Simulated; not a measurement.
# ClRb2Br6, HSE06: a self-consistent calculation at fixed positions

Program: an electronic-structure code (development build), plane waves with its own PAW datasets. The cell is a known structure type with other elements put in, then strained and with its atoms displaced. It was generated, and needn't be a real material.

## Input

Lengths are in Å, energies in eV and positions fractional. Keys for the starting density, mixing and convergence are left out.

```yaml
crystal:
  lattice:
    - [-0.048486, 4.930295, 4.929336]
    - [4.903556, -0.080308, 4.961158]
    - [4.862259, 4.920821, -0.039012]
  atoms:
    - { symbol: Cl, position: [0.013056, 0.000191, 0.998537] }
    - { symbol: Rb, position: [0.255936, 0.197726, 0.287359] }
    - { symbol: Rb, position: [0.736452, 0.732023, 0.778776] }
    - { symbol: Br, position: [0.734209, 0.245623, 0.252712] }
    - { symbol: Br, position: [0.281277, 0.69722, 0.312364] }
    - { symbol: Br, position: [0.218068, 0.742774, 0.764278] }
    - { symbol: Br, position: [0.716151, 0.234427, 0.781378] }
    - { symbol: Br, position: [0.230077, 0.249104, 0.739705] }
    - { symbol: Br, position: [0.771191, 0.742352, 0.245584] }
kpoints:
  mp_grid: { grid: [2, 2, 2], shift: [0, 0, 0] }
magnetization:
  spin_polarized: false
scf:
  occupations: { method: fermi_dirac }
hamiltonian:
  pseudopotentials: { kind: paw }
  xc: hse06
basis:
  ecutwfc: 420
```

## Result

The hybrid ran on the mesh above. Its free energy and density were then corrected to a 3×3×3 mesh, by adding the change that a PBE run showed between the two meshes.

- Free energy: -24332.9106 eV per cell, -2703.6567 eV per atom (its zero depends on the PAW datasets)
- Valence electrons: 67
- k-points at the start of the run: 8
- Spin: not polarised

Electrons near each atom are the smooth valence density's integral over a sphere (radii in Å: Cl 1.28, Rb 1.40, Br 1.40). The spheres may overlap, only waves up to 11 Å⁻¹ are summed, and the values aren't ionic charges.

| Atom | Electrons |
|---|---|
| Cl 1 | 6.18 |
| Rb 2 | 7.48 |
| Rb 3 | 7.47 |
| Br 4 | 6.04 |
| Br 5 | 6.01 |
| Br 6 | 6.04 |
| Br 7 | 6.03 |
| Br 8 | 6.07 |
| Br 9 | 6.06 |

Long-wave Fourier components of the smooth valence density, as its integral over the cell times exp(-iG·r), in electrons:

| h k l | d, Å | Re | Im |
|---|---|---|---|
| 0 1 0 | 5.769 | 5.49 | 0.10 |
| 1 0 0 | 5.721 | 4.45 | -0.30 |
| 0 0 1 | 5.705 | 4.38 | 0.30 |
| 1 1 1 | 5.646 | 4.38 | -0.12 |
| 1 0 1 | 4.965 | 3.12 | 6.12 |
| 1 1 0 | 4.964 | 2.36 | 0.31 |
| 0 1 1 | 4.907 | 2.33 | -0.03 |
| 0 1 -1 | 3.536 | 6.47 | 1.33 |
| 1 -1 0 | 3.522 | 6.57 | -1.90 |
| 1 0 -1 | 3.493 | 6.13 | 2.95 |
| 1 2 1 | 3.487 | 6.20 | 1.31 |
| 2 1 1 | 3.486 | 6.84 | 1.88 |
| 1 1 2 | 3.458 | 6.82 | 0.75 |
| 1 -1 1 | 3.017 | 3.01 | -0.75 |

This state isn't known to be the ground state.
